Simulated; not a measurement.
# Li2Na4O, a composed functional: a self-consistent calculation at fixed positions

Program: an electronic-structure code (development build), plane waves with its own PAW datasets. The cell is a known structure type with other elements put in, at an estimated volume. It was generated, and needn't be a real material.

## Input

Lengths are in Å, energies in eV and positions fractional. Keys for the starting density, mixing and convergence are left out.

```yaml
crystal:
  lattice:
    - [0.0, 4.04255, 0.0]
    - [4.04255, 0.0, 0.0]
    - [2.021275, 2.021275, -6.923418]
  atoms:
    - { symbol: Li, position: [0.357, 0.357, 0.286] }
    - { symbol: Li, position: [0.643, 0.643, 0.714] }
    - { symbol: Na, position: [0.155, 0.155, 0.69] }
    - { symbol: Na, position: [0.845, 0.845, 0.31] }
    - { symbol: Na, position: [0.5, 0.0, 0.0] }
    - { symbol: Na, position: [0.0, 0.5, 0.0] }
    - { symbol: O, position: [0.0, 0.0, 0.0] }
kpoints:
  mp_grid: { grid: [5, 5, 3], shift: [0.5, 0.5, 0.0] }
magnetization:
  spin_polarized: false
scf:
  occupations: { method: methfessel_paxton, width: 0.1151 }
  lower_state_search: "off"
hamiltonian:
  pseudopotentials: { kind: paw }
  xc: { exchange: r2scan, correlation: pbe }
basis:
  ecutwfc: 500
```

## Result

- Free energy: -6931.1003 eV per cell, -990.1572 eV per atom (its zero depends on the PAW datasets)
- Energy extrapolated to zero smearing: -6931.1009 eV per cell
- Valence electrons: 48
- k-points at the start of the run: 24
- Spin: not polarised

Electrons near each atom are the smooth valence density's integral over a sphere (radii in Å: Li 1.40, Na 1.40, O 0.95). The spheres may overlap, only waves up to 11 Å⁻¹ are summed, and the values aren't ionic charges.

| Atom | Electrons |
|---|---|
| Li 1 | 2.54 |
| Li 2 | 2.54 |
| Na 3 | 8.50 |
| Na 4 | 8.50 |
| Na 5 | 8.93 |
| Na 6 | 8.93 |
| O 7 | 5.78 |

Long-wave Fourier components of the smooth valence density, as its integral over the cell times exp(-iG·r), in electrons:

| h k l | d, Å | Re | Im |
|---|---|---|---|
| 0 0 1 | 6.923 | 15.2 | 0.00 |
| 0 1 0 | 3.881 | 11.0 | 0.00 |
| 0 1 1 | 3.881 | 11.0 | 0.00 |
| 1 0 0 | 3.881 | 11.0 | 0.00 |
| 1 0 1 | 3.881 | 11.0 | 0.00 |
| 0 0 2 | 3.462 | 5.74 | 0.00 |
| 0 1 2 | 3.041 | -5.10 | 0.00 |
| 0 1 -1 | 3.041 | -5.10 | 0.00 |
| 1 0 2 | 3.041 | -5.10 | 0.00 |
| 1 0 -1 | 3.041 | -5.10 | 0.00 |
| 1 1 1 | 2.858 | 7.95 | 0.00 |
| 1 -1 0 | 2.858 | 7.95 | 0.00 |
| 1 1 0 | 2.642 | -13.6 | 0.00 |
| 1 1 2 | 2.642 | -13.6 | 0.00 |

This state isn't known to be the ground state.
